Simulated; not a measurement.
# Y2Cl4Cu2, B3LYP: a self-consistent calculation at fixed positions

Program: an electronic-structure code (development build), plane waves with its own PAW datasets. The cell is a known structure type with other elements put in, at an estimated volume. It was generated, and needn't be a real material.

## Input

Lengths are in Å, energies in eV and positions fractional. Keys for the starting density, mixing and convergence are left out.

```yaml
crystal:
  lattice:
    - [2.13617, 3.699949, 0.0]
    - [-2.13617, 3.699949, 0.0]
    - [0.0, 0.0, 13.767056]
  atoms:
    - { symbol: "Y", position: [0.0, 0.0, 0.0] }
    - { symbol: "Y", position: [0.0, 0.0, 0.5] }
    - { symbol: Cl, position: [0.3333, 0.3334, 0.0905] }
    - { symbol: Cl, position: [0.6666, 0.6667, 0.5905] }
    - { symbol: Cl, position: [0.3333, 0.3334, 0.4095] }
    - { symbol: Cl, position: [0.6667, 0.6667, 0.9095] }
    - { symbol: Cu, position: [0.3333, 0.3334, 0.25] }
    - { symbol: Cu, position: [0.6666, 0.6667, 0.75] }
kpoints:
  mp_grid: { grid: [3, 3, 1], shift: [0, 0, 0] }
magnetization:
  spin_polarized: false
scf:
  occupations: { method: fermi_dirac }
hamiltonian:
  pseudopotentials: { kind: paw }
  xc: b3lyp
basis:
  ecutwfc: 420
```

## Result

The hybrid ran on the mesh above. Its free energy and density were then corrected to a 5×5×2 mesh, by adding the change that a BLYP run showed between the two meshes.

- Free energy: -25329.9788 eV per cell, -3166.2474 eV per atom (its zero depends on the PAW datasets)
- Valence electrons: 88
- k-points at the start of the run: 5
- Spin: not polarised

Electrons near each atom are the smooth valence density's integral over a sphere (radii in Å: Y 1.40, Cl 1.28, Cu 1.40). The spheres may overlap, only waves up to 11 Å⁻¹ are summed, and the values aren't ionic charges.

| Atom | Electrons |
|---|---|
| Y 1 | 8.86 |
| Y 2 | 8.86 |
| Cl 3 | 6.38 |
| Cl 4 | 6.38 |
| Cl 5 | 6.38 |
| Cl 6 | 6.38 |
| Cu 7 | 18.48 |
| Cu 8 | 18.48 |

Long-wave Fourier components of the smooth valence density, as its integral over the cell times exp(-iG·r), in electrons:

| h k l | d, Å | Re | Im |
|---|---|---|---|
| 0 0 2 | 6.883 | -7.41 | 0.00 |
| 0 1 0 | 3.700 | -11.8 | 0.01 |
| 1 0 0 | 3.700 | -11.8 | -0.01 |
| 1 1 0 | 3.700 | -11.8 | 0.00 |
| 0 1 1 | 3.573 | -35.0 | 0.01 |
| 0 1 -1 | 3.573 | 35.0 | -0.01 |
| 1 0 1 | 3.573 | -35.0 | -0.01 |
| 1 0 -1 | 3.573 | 35.0 | 0.01 |
| 1 1 1 | 3.573 | 35.0 | 0.00 |
| 1 1 -1 | 3.573 | -35.1 | 0.00 |
| 0 0 4 | 3.442 | 32.6 | 0.00 |
| 0 1 2 | 3.259 | 23.2 | 0.00 |
| 0 1 -2 | 3.259 | 23.2 | 0.00 |
| 1 0 2 | 3.259 | 23.2 | 0.01 |

This state isn't known to be the ground state.
